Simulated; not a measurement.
# Mn2Mg2Ge2, a composed functional: a self-consistent calculation at fixed positions

Program: an electronic-structure code (development build), plane waves with its own PAW datasets. The cell is a known structure type with other elements put in, then strained and with its atoms displaced. It was generated, and needn't be a real material.

## Input

Lengths are in Å, energies in eV and positions fractional. Keys for the starting density, mixing and convergence are left out.

```yaml
crystal:
  lattice:
    - [3.940423, 0.027105, 0.052213]
    - [0.027105, 4.050486, -0.020445]
    - [0.079146, -0.030992, 6.03783]
  atoms:
    - { symbol: Mn, position: [0.987949, 0.012383, 0.995747] }
    - { symbol: Mn, position: [0.473607, 0.514111, 0.014334] }
    - { symbol: Mg, position: [0.476554, 0.060777, 0.724402] }
    - { symbol: Mg, position: [0.967866, 0.480906, 0.304597] }
    - { symbol: Ge, position: [0.483267, 0.051443, 0.239114] }
    - { symbol: Ge, position: [0.94092, 0.481936, 0.72028] }
kpoints:
  mp_grid: { grid: [4, 3, 2], shift: [0, 0, 0] }
magnetization:
  spin_polarized: false
scf:
  occupations: { method: fermi_dirac }
hamiltonian:
  pseudopotentials: { kind: paw }
  xc:
    exchange: pbe
    correlation: pbe
    exx: { coeff: 0.199, omega: 0.231 }
basis:
  ecutwfc: 420
```

## Result

The hybrid ran on the mesh above. Its free energy and density were then corrected to a 5×5×3 mesh, by adding the change that a PBE run showed between the two meshes.

- Free energy: -20231.5809 eV per cell, -3371.9302 eV per atom (its zero depends on the PAW datasets)
- Valence electrons: 78
- k-points at the start of the run: 14
- Spin: not polarised

Electrons near each atom are the smooth valence density's integral over a sphere (radii in Å: Mn 1.40, Mg 1.40, Ge 1.40). The spheres may overlap, only waves up to 11 Å⁻¹ are summed, and the values aren't ionic charges.

| Atom | Electrons |
|---|---|
| Mn 1 | 14.72 |
| Mn 2 | 14.74 |
| Mg 3 | 9.27 |
| Mg 4 | 9.27 |
| Ge 5 | 13.29 |
| Ge 6 | 13.13 |

Long-wave Fourier components of the smooth valence density, as its integral over the cell times exp(-iG·r), in electrons:

| h k l | d, Å | Re | Im |
|---|---|---|---|
| 0 0 1 | 6.036 | 21.3 | -0.63 |
| 0 1 0 | 4.050 | -1.05 | -8.69 |
| 1 0 0 | 3.939 | -0.61 | 2.21 |
| 0 1 -1 | 3.380 | 4.15 | 5.56 |
| 0 1 1 | 3.347 | 3.93 | -3.88 |
| 1 0 1 | 3.340 | -6.07 | 4.69 |
| 1 0 -1 | 3.260 | -1.17 | -8.73 |
| 0 0 2 | 3.018 | -10.1 | -3.92 |
| 1 1 0 | 2.843 | -10.7 | -2.18 |
| 1 -1 0 | 2.804 | -10.8 | -6.27 |
| 1 1 1 | 2.584 | 25.2 | 1.98 |
| 1 -1 1 | 2.569 | 23.9 | 4.28 |
| 1 1 -1 | 2.561 | 20.0 | 2.14 |
| 1 -1 -1 | 2.518 | 20.5 | 4.90 |

This state isn't known to be the ground state.
